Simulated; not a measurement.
# O2Si2Ti2, r2SCAN: a self-consistent calculation at fixed positions

Program: an electronic-structure code (development build), plane waves with its own PAW datasets. The cell is a known structure type with other elements put in, at an estimated volume. It was generated, and needn't be a real material.

## Input

Lengths are in Å, energies in eV and positions fractional. Keys for the starting density, mixing and convergence are left out.

```yaml
crystal:
  lattice:
    - [3.44598076, 0.0, 0.0]
    - [0.0, 3.05914959, 0.0]
    - [0.0, 0.0, 7.32248103]
  atoms:
    - { symbol: O, position: [0.75, 0.75, 0.9446] }
    - { symbol: O, position: [0.25, 0.25, 0.0554] }
    - { symbol: Si, position: [0.25, 0.25, 0.66804] }
    - { symbol: Si, position: [0.75, 0.75, 0.33196] }
    - { symbol: Ti, position: [0.25, 0.75, 0.88068] }
    - { symbol: Ti, position: [0.75, 0.25, 0.11932] }
kpoints:
  mp_grid: { grid: [5, 6, 3], shift: [0.0, 0.0, 0.5] }
magnetization:
  spin_polarized: false
scf:
  occupations: { method: fermi_dirac }
  lower_state_search: "off"
hamiltonian:
  pseudopotentials: { kind: paw }
  xc: r2scan
basis:
  ecutwfc: 500
```

## Result

- Free energy: -7421.1230 eV per cell, -1236.8538 eV per atom (its zero depends on the PAW datasets)
- Energy extrapolated to zero smearing: -7421.0486 eV per cell
- Valence electrons: 44
- k-points at the start of the run: 24
- Spin: not polarised

Electrons near each atom are the smooth valence density's integral over a sphere (radii in Å: O 0.95, Si 1.40, Ti 1.40). The spheres may overlap, only waves up to 11 Å⁻¹ are summed, and the values aren't ionic charges.

| Atom | Electrons |
|---|---|
| O 1 | 6.04 |
| O 2 | 6.04 |
| Si 3 | 3.46 |
| Si 4 | 3.46 |
| Ti 5 | 12.90 |
| Ti 6 | 12.90 |

Long-wave Fourier components of the smooth valence density, as its integral over the cell times exp(-iG·r), in electrons:

| h k l | d, Å | Re | Im |
|---|---|---|---|
| 0 0 1 | 7.322 | 23.4 | 0.00 |
| 0 0 2 | 3.661 | 6.64 | 0.00 |
| 1 0 1 | 3.118 | 9.34 | 0.00 |
| 1 0 -1 | 3.118 | -9.34 | 0.00 |
| 0 1 1 | 2.823 | -10.9 | 0.00 |
| 0 1 -1 | 2.823 | 10.9 | 0.00 |
| 1 0 2 | 2.509 | 6.71 | 0.00 |
| 1 0 -2 | 2.509 | -6.71 | 0.00 |
| 0 0 3 | 2.441 | -2.76 | 0.00 |
| 0 1 2 | 2.348 | -16.7 | 0.00 |
| 0 1 -2 | 2.348 | 16.7 | 0.00 |
| 1 1 0 | 2.288 | 3.63 | 0.00 |
| 1 -1 0 | 2.288 | -3.63 | 0.00 |
| 1 1 1 | 2.184 | 1.44 | 0.00 |

This state isn't known to be the ground state.
